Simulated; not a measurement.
# GaBi, PBE: a self-consistent calculation at fixed positions

Program: an electronic-structure code (development build), plane waves with its own PAW datasets. The cell is a known structure type with other elements put in, then strained and with its atoms displaced. It was generated, and needn't be a real material.

## Input

Lengths are in Å, energies in eV and positions fractional. Keys for the starting density, mixing and convergence are left out.

```yaml
crystal:
  lattice:
    - [3.356926, -0.032248, -0.049895]
    - [-0.032248, 3.494033, 0.049978]
    - [-0.049895, 0.049978, 3.611407]
  atoms:
    - { symbol: Ga, position: [0.980047, 0.963605, 0.987765] }
    - { symbol: Bi, position: [0.470026, 0.57302, 0.528332] }
kpoints:
  mp_grid: { grid: [5, 5, 5], shift: [0.5, 0.5, 0.5] }
magnetization:
  spin_polarized: false
scf:
  occupations: { method: fermi_dirac }
  lower_state_search: "off"
hamiltonian:
  pseudopotentials: { kind: paw }
  xc: pbe
basis:
  ecutwfc: 420
```

## Result

- Free energy: -16178.6132 eV per cell, -8089.3066 eV per atom (its zero depends on the PAW datasets)
- Energy extrapolated to zero smearing: -16178.5906 eV per cell
- Valence electrons: 28
- k-points at the start of the run: 63
- Spin: not polarised

Electrons near each atom are the smooth valence density's integral over a sphere (radii in Å: Ga 1.40, Bi 1.40). The spheres may overlap, only waves up to 11 Å⁻¹ are summed, and the values aren't ionic charges.

| Atom | Electrons |
|---|---|
| Ga 1 | 12.05 |
| Bi 2 | 12.96 |

Long-wave Fourier components of the smooth valence density, as its integral over the cell times exp(-iG·r), in electrons:

| h k l | d, Å | Re | Im |
|---|---|---|---|
| 0 0 1 | 3.609 | 0.67 | 2.42 |
| 0 1 0 | 3.493 | 1.35 | 6.26 |
| 1 0 0 | 3.356 | 0.86 | -0.45 |
| 0 1 1 | 2.545 | 13.0 | -1.35 |
| 1 0 -1 | 2.493 | 13.9 | 2.63 |
| 0 1 -1 | 2.476 | 13.9 | -0.49 |
| 1 -1 0 | 2.442 | 12.8 | 2.84 |
| 1 0 1 | 2.424 | 13.8 | 1.66 |
| 1 1 0 | 2.398 | 13.1 | 1.16 |
| 1 -1 -1 | 2.061 | 3.82 | -4.65 |
| 1 1 -1 | 1.998 | 2.31 | 2.29 |
| 1 1 1 | 1.996 | 2.35 | 4.75 |
| 1 -1 1 | 1.986 | 3.03 | -2.12 |
| 0 0 2 | 1.805 | 9.53 | -0.24 |

This state isn't known to be the ground state.
